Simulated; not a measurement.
# RhY2In8, r2SCAN: a self-consistent calculation at fixed positions

Program: an electronic-structure code (development build), plane waves with its own PAW datasets. The cell is a known structure type with other elements put in, then strained and with its atoms displaced. It was generated, and needn't be a real material.

## Input

Lengths are in Å, energies in eV and positions fractional. Keys for the starting density, mixing and convergence are left out.

```yaml
crystal:
  lattice:
    - [4.643728, -0.100277, -0.074853]
    - [-0.100277, 4.519334, 0.014507]
    - [-0.196677, 0.038117, 11.67431]
  atoms:
    - { symbol: Rh, position: [0.99158, 0.002436, 0.000299] }
    - { symbol: "Y", position: [0.993671, 0.016227, 0.305544] }
    - { symbol: "Y", position: [0.988792, 0.002809, 0.691082] }
    - { symbol: In, position: [0.505594, 0.994174, 0.49763] }
    - { symbol: In, position: [0.994253, 0.499825, 0.496284] }
    - { symbol: In, position: [0.498373, 0.012924, 0.115514] }
    - { symbol: In, position: [0.006998, 0.49878, 0.120855] }
    - { symbol: In, position: [0.499961, 0.99365, 0.880972] }
    - { symbol: In, position: [0.001112, 0.501146, 0.878724] }
    - { symbol: In, position: [0.50743, 0.509778, 0.304826] }
    - { symbol: In, position: [0.494408, 0.491825, 0.69438] }
kpoints:
  mp_grid: { grid: [4, 4, 2], shift: [0.0, 0.0, 0.0] }
magnetization:
  spin_polarized: false
scf:
  occupations: { method: fermi_dirac, width: 0.0221 }
  lower_state_search: "off"
hamiltonian:
  pseudopotentials: { kind: paw }
  xc: r2scan
basis:
  ecutwfc: 500
```

## Result

- Free energy: -59034.6645 eV per cell, -5366.7877 eV per atom (its zero depends on the PAW datasets)
- Energy extrapolated to zero smearing: -59034.6609 eV per cell
- Valence electrons: 143
- k-points at the start of the run: 20
- Spin: not polarised

Electrons near each atom are the smooth valence density's integral over a sphere (radii in Å: Rh 1.40, Y 1.40, In 1.40). The spheres may overlap, only waves up to 11 Å⁻¹ are summed, and the values aren't ionic charges.

| Atom | Electrons |
|---|---|
| Rh 1 | 16.53 |
| Y 2 | 8.94 |
| Y 3 | 8.92 |
| In 4 | 11.52 |
| In 5 | 11.54 |
| In 6 | 11.62 |
| In 7 | 11.64 |
| In 8 | 11.61 |
| In 9 | 11.62 |
| In 10 | 11.54 |
| In 11 | 11.53 |

Long-wave Fourier components of the smooth valence density, as its integral over the cell times exp(-iG·r), in electrons:

| h k l | d, Å | Re | Im |
|---|---|---|---|
| 0 0 1 | 11.669 | 12.3 | -0.38 |
| 0 0 2 | 5.835 | 10.1 | 0.47 |
| 1 0 0 | 4.638 | 9.28 | 1.82 |
| 0 1 0 | 4.516 | 9.07 | -1.09 |
| 1 0 -1 | 4.360 | 14.5 | -0.43 |
| 1 0 1 | 4.263 | 14.9 | -1.02 |
| 0 1 1 | 4.219 | 14.8 | -0.38 |
| 0 1 -1 | 4.204 | 15.6 | -0.78 |
| 0 0 3 | 3.890 | -0.62 | -1.03 |
| 1 0 -2 | 3.690 | 16.4 | 0.69 |
| 0 1 2 | 3.581 | 15.6 | 0.28 |
| 1 0 2 | 3.574 | 14.7 | 0.59 |
| 0 1 -2 | 3.562 | 18.5 | 0.85 |
| 1 -1 0 | 3.309 | -9.68 | 2.43 |

This state isn't known to be the ground state.
